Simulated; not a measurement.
# Cl6IrMg, PBEsol: a self-consistent calculation at fixed positions

Program: an electronic-structure code (development build), plane waves with its own PAW datasets. The cell is a crystal's, with a point defect. It was generated, and needn't be a real material.

## Input

Lengths are in Å, energies in eV and positions fractional. Keys for the starting density, mixing and convergence are left out.

```yaml
crystal:
  lattice:
    - [6.247564, -0.11719, 0.023812]
    - [3.225905, -5.352748, -0.104791]
    - [1.993073, -0.165462, -5.730522]
  atoms:
    - { symbol: Cl, position: [0.42378, 0.664795, 0.225698] }
    - { symbol: Cl, position: [0.924661, 0.653569, 0.776099] }
    - { symbol: Cl, position: [0.581341, 0.344457, 0.778628] }
    - { symbol: Cl, position: [0.078789, 0.345453, 0.223358] }
    - { symbol: Ir, position: [0.164238, 0.66844, 0.999523] }
    - { symbol: Mg, position: [0.83165, 0.335266, 0.003916] }
    - { symbol: Cl, position: [0.229545, 0.008586, 0.772667] }
    - { symbol: Cl, position: [0.758703, 0.999836, 0.228708] }
kpoints:
  mp_grid: { grid: [4, 4, 3], shift: [0.0, 0.5, 0.0] }
magnetization:
  spin_polarized: false
scf:
  occupations: { method: cold, width: 0.0189 }
  lower_state_search: "off"
hamiltonian:
  pseudopotentials: { kind: paw }
  xc: pbesol
basis:
  ecutwfc: 420
```

## Result

- Free energy: -20083.0022 eV per cell, -2510.3753 eV per atom (its zero depends on the PAW datasets)
- Energy extrapolated to zero smearing: -20083.0015 eV per cell
- Valence electrons: 69
- k-points at the start of the run: 24
- Spin: not polarised

Electrons near each atom are the smooth valence density's integral over a sphere (radii in Å: Cl 1.28, Ir 1.40, Mg 1.40). The spheres may overlap, only waves up to 11 Å⁻¹ are summed, and the values aren't ionic charges.

| Atom | Electrons |
|---|---|
| Cl 1 | 6.18 |
| Cl 2 | 6.21 |
| Cl 3 | 6.18 |
| Cl 4 | 6.21 |
| Ir 5 | 15.78 |
| Mg 6 | 9.36 |
| Cl 7 | 6.18 |
| Cl 8 | 6.17 |

Long-wave Fourier components of the smooth valence density, as its integral over the cell times exp(-iG·r), in electrons:

| h k l | d, Å | Re | Im |
|---|---|---|---|
| 0 0 1 | 5.734 | 28.5 | -0.20 |
| 0 1 0 | 5.287 | -12.3 | 4.65 |
| 1 1 0 | 5.205 | 11.6 | 4.26 |
| 1 0 0 | 5.111 | 12.2 | -4.33 |
| 1 1 1 | 4.626 | 11.0 | 4.47 |
| 1 0 1 | 4.426 | 11.5 | -3.46 |
| 0 1 1 | 3.976 | -10.1 | 3.48 |
| 0 1 -1 | 3.804 | -10.3 | 3.57 |
| 1 0 -1 | 3.403 | 8.64 | -3.15 |
| 1 1 -1 | 3.373 | 8.87 | 2.69 |
| 2 1 1 | 3.060 | 15.0 | 0.23 |
| 1 2 0 | 3.056 | -16.4 | 0.19 |
| 1 -1 0 | 2.999 | -16.4 | -0.35 |
| 1 2 1 | 2.962 | 3.44 | -0.44 |

This state isn't known to be the ground state.
